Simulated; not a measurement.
# O6NiMoSr2, r2SCAN +U: a self-consistent calculation at fixed positions

Program: an electronic-structure code (development build), plane waves with its own PAW datasets. The cell is strained, with displaced atoms. It was generated, and needn't be a real material.

## Input

Lengths are in Å, energies in eV and positions fractional. Keys for the starting density, mixing and convergence are left out.

```yaml
crystal:
  lattice:
    - [0.027504, 5.464254, 0.040562]
    - [5.564657, 0.027504, -0.020191]
    - [2.810444, 2.717023, -3.935433]
  atoms:
    - { symbol: O, position: [0.254609, 0.254407, 0.496912] }
    - { symbol: O, position: [0.753054, 0.744346, 0.530367] }
    - { symbol: Ni, position: [0.514175, 0.492218, 0.01564] }
    - { symbol: Mo, position: [0.002545, 0.989194, 0.013163] }
    - { symbol: Sr, position: [0.762063, 0.215049, 0.512449] }
    - { symbol: Sr, position: [0.2219, 0.713021, 0.519706] }
    - { symbol: O, position: [0.201627, 0.249006, 0.019388] }
    - { symbol: O, position: [0.313868, 0.785388, 0.989916] }
    - { symbol: O, position: [0.799363, 0.729564, 0.972566] }
    - { symbol: O, position: [0.74544, 0.218025, 0.990826] }
kpoints:
  mp_grid: { grid: [4, 4, 5], shift: [0.0, 0.5, 0.0] }
magnetization:
  spin_polarized: false
scf:
  occupations: { method: fermi_dirac, width: 0.0101 }
  lower_state_search: "off"
hamiltonian:
  pseudopotentials: { kind: paw }
  xc: r2scan
  hubbard:
    projectors: all-electron-ortho-atomic
    sites:
      - { species: Mo, l: d, u_eff: 3.41 }
      - { species: Ni, l: d, u_eff: 1.22 }
basis:
  ecutwfc: 500
```

## Result

- Free energy: -21337.2187 eV per cell, -2133.7219 eV per atom (its zero depends on the PAW datasets)
- Energy extrapolated to zero smearing: -21337.2175 eV per cell
- Valence electrons: 88
- k-points at the start of the run: 40
- Spin: not polarised

Electrons near each atom are the smooth valence density's integral over a sphere (radii in Å: O 0.95, Ni 1.38, Mo 1.40, Sr 1.40). The spheres may overlap, only waves up to 11 Å⁻¹ are summed, and the values aren't ionic charges.

| Atom | Electrons |
|---|---|
| O 1 | 5.74 |
| O 2 | 5.73 |
| Ni 3 | 18.40 |
| Mo 4 | 13.40 |
| Sr 5 | 8.09 |
| Sr 6 | 8.09 |
| O 7 | 5.79 |
| O 8 | 5.74 |
| O 9 | 5.76 |
| O 10 | 5.77 |

Eigenvalues of the Hubbard occupation matrices (for one spin):

- Ni 3 3d: 0.54 0.70 0.98 0.98 0.98
- Mo 4 4d: 0.38 0.39 0.39 0.42 0.45

Long-wave Fourier components of the smooth valence density, as its integral over the cell times exp(-iG·r), in electrons:

| h k l | d, Å | Re | Im |
|---|---|---|---|
| 0 1 1 | 4.563 | -6.35 | 0.61 |
| 0 1 0 | 4.532 | -4.19 | -0.14 |
| 1 0 0 | 4.523 | -2.68 | 1.70 |
| 1 0 1 | 4.461 | -8.18 | 2.41 |
| 0 0 1 | 3.945 | 22.4 | 0.77 |
| 1 1 1 | 3.918 | 21.5 | -7.76 |
| 1 -1 0 | 3.879 | 21.9 | 0.11 |
| 1 -1 -1 | 2.788 | 18.7 | -0.34 |
| 1 1 0 | 2.788 | 18.7 | 0.24 |
| 0 2 1 | 2.782 | 20.4 | 0.97 |
| 1 1 2 | 2.773 | 18.7 | -3.17 |
| 1 -1 1 | 2.745 | 18.6 | -4.85 |
| 2 0 1 | 2.732 | 20.6 | -3.17 |
| 0 1 2 | 2.385 | -5.62 | 0.84 |

This state isn't known to be the ground state.
